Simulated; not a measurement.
# W2O2Cl8, PBE: a self-consistent calculation at fixed positions

Program: an electronic-structure code (development build), plane waves with its own PAW datasets. The cell is disordered. It was generated, and needn't be a real material.

## Input

Lengths are in Å, energies in eV and positions fractional. Keys for the starting density, mixing and convergence are left out.

```yaml
crystal:
  lattice:
    - [6.586074, -1.844948, -0.074205]
    - [0.617124, 7.680205, -0.280969]
    - [0.44115, 0.563689, 5.554093]
  atoms:
    - { symbol: W, position: [0.940165, 0.489207, 0.199057] }
    - { symbol: W, position: [0.409095, 0.372882, 0.336662] }
    - { symbol: O, position: [0.315062, 0.990003, 0.500806] }
    - { symbol: O, position: [0.667749, 0.733278, 0.321052] }
    - { symbol: Cl, position: [0.690383, 0.04551, 0.450396] }
    - { symbol: Cl, position: [0.975534, 0.798046, 0.564145] }
    - { symbol: Cl, position: [0.95409, 0.981552, 0.088736] }
    - { symbol: Cl, position: [0.25235, 0.602371, 0.741223] }
    - { symbol: Cl, position: [0.402742, 0.86903, 0.113091] }
    - { symbol: Cl, position: [0.645616, 0.676863, 0.877229] }
    - { symbol: Cl, position: [0.734535, 0.336322, 0.728868] }
    - { symbol: Cl, position: [0.311348, 0.167058, 0.861589] }
kpoints:
  mp_grid: { grid: [3, 3, 3], shift: [0.5, 0.5, 0.0] }
magnetization:
  spin_polarized: false
scf:
  occupations: { method: fermi_dirac }
  lower_state_search: "off"
hamiltonian:
  pseudopotentials: { kind: paw }
  xc: pbe
basis:
  ecutwfc: 420
```

## Result

- Free energy: -30516.1035 eV per cell, -2543.0086 eV per atom (its zero depends on the PAW datasets)
- Energy extrapolated to zero smearing: -30515.7586 eV per cell
- Valence electrons: 96
- k-points at the start of the run: 14
- Spin: not polarised

Electrons near each atom are the smooth valence density's integral over a sphere (radii in Å: W 1.40, O 0.95, Cl 1.28). The spheres may overlap, only waves up to 11 Å⁻¹ are summed, and the values aren't ionic charges.

| Atom | Electrons |
|---|---|
| W 1 | 11.51 |
| W 2 | 11.49 |
| O 3 | 5.17 |
| O 4 | 5.19 |
| Cl 5 | 5.91 |
| Cl 6 | 5.90 |
| Cl 7 | 5.95 |
| Cl 8 | 5.98 |
| Cl 9 | 5.91 |
| Cl 10 | 5.94 |
| Cl 11 | 5.99 |
| Cl 12 | 5.94 |

Long-wave Fourier components of the smooth valence density, as the integral over the cell of the density times exp(-iG·r), in electrons:

| h k l | d, Å | Re | Im |
|---|---|---|---|
| 0 1 0 | 7.544 | -5.11 | 4.57 |
| 1 0 0 | 6.705 | -6.00 | 1.66 |
| 1 -1 0 | 5.579 | 3.01 | -9.02 |
| 0 0 1 | 5.578 | -4.88 | -11.4 |
| 0 1 1 | 4.665 | -3.15 | 5.76 |
| 1 1 0 | 4.588 | -8.19 | 1.20 |
| 1 0 1 | 4.403 | 8.89 | -0.75 |
| 0 1 -1 | 4.325 | -2.81 | -1.77 |
| 1 0 -1 | 4.182 | 1.30 | 0.91 |
| 1 -1 -1 | 3.974 | -2.28 | 6.37 |
| 1 -1 1 | 3.916 | 2.36 | 1.57 |
| 0 2 0 | 3.772 | 7.03 | 7.45 |
| 1 1 1 | 3.699 | -1.60 | -2.68 |
| 1 -2 0 | 3.600 | 9.42 | -2.24 |

This state isn't known to be the ground state.
